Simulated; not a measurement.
# F4Te6, PBEsol with spin-orbit coupling: a self-consistent calculation at fixed positions

Program: an electronic-structure code (development build), plane waves with its own PAW datasets. The cell is a known structure type with other elements put in, at an estimated volume. It was generated, and needn't be a real material.

## Input

Lengths are in Å, energies in eV and positions fractional. Keys for the starting density, mixing and convergence are left out.

```yaml
crystal:
  lattice:
    - [0.0, 3.843171, 0.0]
    - [6.863052, -1.921586, 0.0]
    - [0.842431, 0.0, -9.426234]
  atoms:
    - { symbol: F, position: [0.2026, 0.4052, 0.8592] }
    - { symbol: F, position: [0.7974, 0.5948, 0.1408] }
    - { symbol: F, position: [0.6133, 0.2266, 0.5594] }
    - { symbol: F, position: [0.3867, 0.7734, 0.4406] }
    - { symbol: Te, position: [0.0289, 0.0578, 0.7132] }
    - { symbol: Te, position: [0.9711, 0.9422, 0.2868] }
    - { symbol: Te, position: [0.7777, 0.5554, 0.661] }
    - { symbol: Te, position: [0.2223, 0.4446, 0.339] }
    - { symbol: Te, position: [0.3744, 0.7488, 0.9645] }
    - { symbol: Te, position: [0.6256, 0.2512, 0.0355] }
kpoints:
  mp_grid: { grid: [5, 3, 2], shift: [0.0, 0.0, 0.0] }
magnetization:
  noncollinear: true
  spin_orbit: true
scf:
  occupations: { method: fermi_dirac }
hamiltonian:
  pseudopotentials: { kind: paw_fr }
  xc: pbesol
basis:
  ecutwfc: 420
```

## Result

- Free energy: -44617.4266 eV per cell, -4461.7427 eV per atom (its zero depends on the PAW datasets)
- Energy extrapolated to zero smearing: -44617.2553 eV per cell
- Valence electrons: 124
- k-points at the start of the run: 16
- Spin: spinor wavefunctions, with every site's spin moment under 0.01 μB

Electrons near each atom are the smooth valence density's integral over a sphere (radii in Å: F 0.96, Te 1.40). The spheres may overlap, only waves up to 11 Å⁻¹ are summed, and the values aren't ionic charges.

| Atom | Electrons |
|---|---|
| F 1 | 6.58 |
| F 2 | 6.58 |
| F 3 | 6.56 |
| F 4 | 6.56 |
| Te 5 | 13.70 |
| Te 6 | 13.70 |
| Te 7 | 13.70 |
| Te 8 | 13.70 |
| Te 9 | 13.71 |
| Te 10 | 13.71 |

Long-wave Fourier components of the smooth valence density, as its integral over the cell times exp(-iG·r), in electrons:

| h k l | d, Å | Re | Im |
|---|---|---|---|
| 0 0 1 | 9.426 | 2.32 | 0.00 |
| 0 1 0 | 6.836 | -9.40 | 0.00 |
| 0 1 1 | 5.784 | 4.72 | 0.00 |
| 0 1 -1 | 5.314 | -7.20 | 0.00 |
| 0 0 2 | 4.713 | -3.81 | 0.00 |
| 0 1 2 | 4.053 | -14.4 | 0.00 |
| 0 1 -2 | 3.728 | 1.37 | 0.00 |
| 1 -1 0 | 3.700 | 4.29 | 0.00 |
| 1 0 0 | 3.700 | 4.29 | 0.00 |
| 1 0 1 | 3.473 | -15.0 | 0.00 |
| 1 -1 -1 | 3.473 | -15.0 | 0.00 |
| 0 2 0 | 3.418 | 3.87 | 0.00 |
| 1 0 -1 | 3.416 | -5.81 | 0.00 |
| 1 -1 1 | 3.416 | -5.81 | 0.00 |

This state isn't known to be the ground state.
